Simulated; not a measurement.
# Si2Cd, a composed functional: a self-consistent calculation at fixed positions

Program: an electronic-structure code (development build), plane waves with its own PAW datasets. The cell is a known structure type with other elements put in, at an estimated volume. It was generated, and needn't be a real material.

## Input

Lengths are in Å, energies in eV and positions fractional. Keys for the starting density, mixing and convergence are left out.

```yaml
crystal:
  lattice:
    - [0.0, 3.358007, 0.0]
    - [3.340918, 0.0, 0.0]
    - [1.670459, 1.679004, -4.099781]
  atoms:
    - { symbol: Si, position: [0.339, 0.339, 0.322] }
    - { symbol: Si, position: [0.661, 0.661, 0.678] }
    - { symbol: Cd, position: [0.0, 0.0, 0.0] }
kpoints:
  mp_grid: { grid: [6, 6, 5], shift: [0.5, 0.0, 0.5] }
magnetization:
  spin_polarized: false
scf:
  occupations: { method: fermi_dirac }
  lower_state_search: "off"
hamiltonian:
  pseudopotentials: { kind: paw }
  xc: { exchange: r2scan, correlation: pbe }
basis:
  ecutwfc: 500
```

## Result

- Free energy: -9543.1094 eV per cell, -3181.0365 eV per atom (its zero depends on the PAW datasets)
- Energy extrapolated to zero smearing: -9543.0931 eV per cell
- Valence electrons: 28
- k-points at the start of the run: 90
- Spin: not polarised

Electrons near each atom are the smooth valence density's integral over a sphere (radii in Å: Si 1.40, Cd 1.40). The spheres may overlap, only waves up to 11 Å⁻¹ are summed, and the values aren't ionic charges.

| Atom | Electrons |
|---|---|
| Si 1 | 3.37 |
| Si 2 | 3.37 |
| Cd 3 | 19.10 |

Long-wave Fourier components of the smooth valence density, as its integral over the cell times exp(-iG·r), in electrons:

| h k l | d, Å | Re | Im |
|---|---|---|---|
| 0 0 1 | 4.100 | 14.1 | 0.00 |
| 1 0 0 | 3.107 | 12.5 | 0.00 |
| 1 0 1 | 3.107 | 12.5 | 0.00 |
| 0 1 0 | 3.094 | 12.5 | 0.00 |
| 0 1 1 | 3.094 | 12.5 | 0.00 |
| 1 1 1 | 2.368 | 11.8 | 0.00 |
| 1 -1 0 | 2.368 | 11.8 | 0.00 |
| 1 0 2 | 2.120 | 10.1 | 0.00 |
| 1 0 -1 | 2.120 | 10.1 | 0.00 |
| 0 1 2 | 2.115 | 10.0 | 0.00 |
| 0 1 -1 | 2.115 | 10.0 | 0.00 |
| 1 1 2 | 2.051 | 9.54 | 0.00 |
| 1 -1 1 | 2.051 | 9.54 | 0.00 |
| 1 1 0 | 2.051 | 9.54 | 0.00 |

This state isn't known to be the ground state.
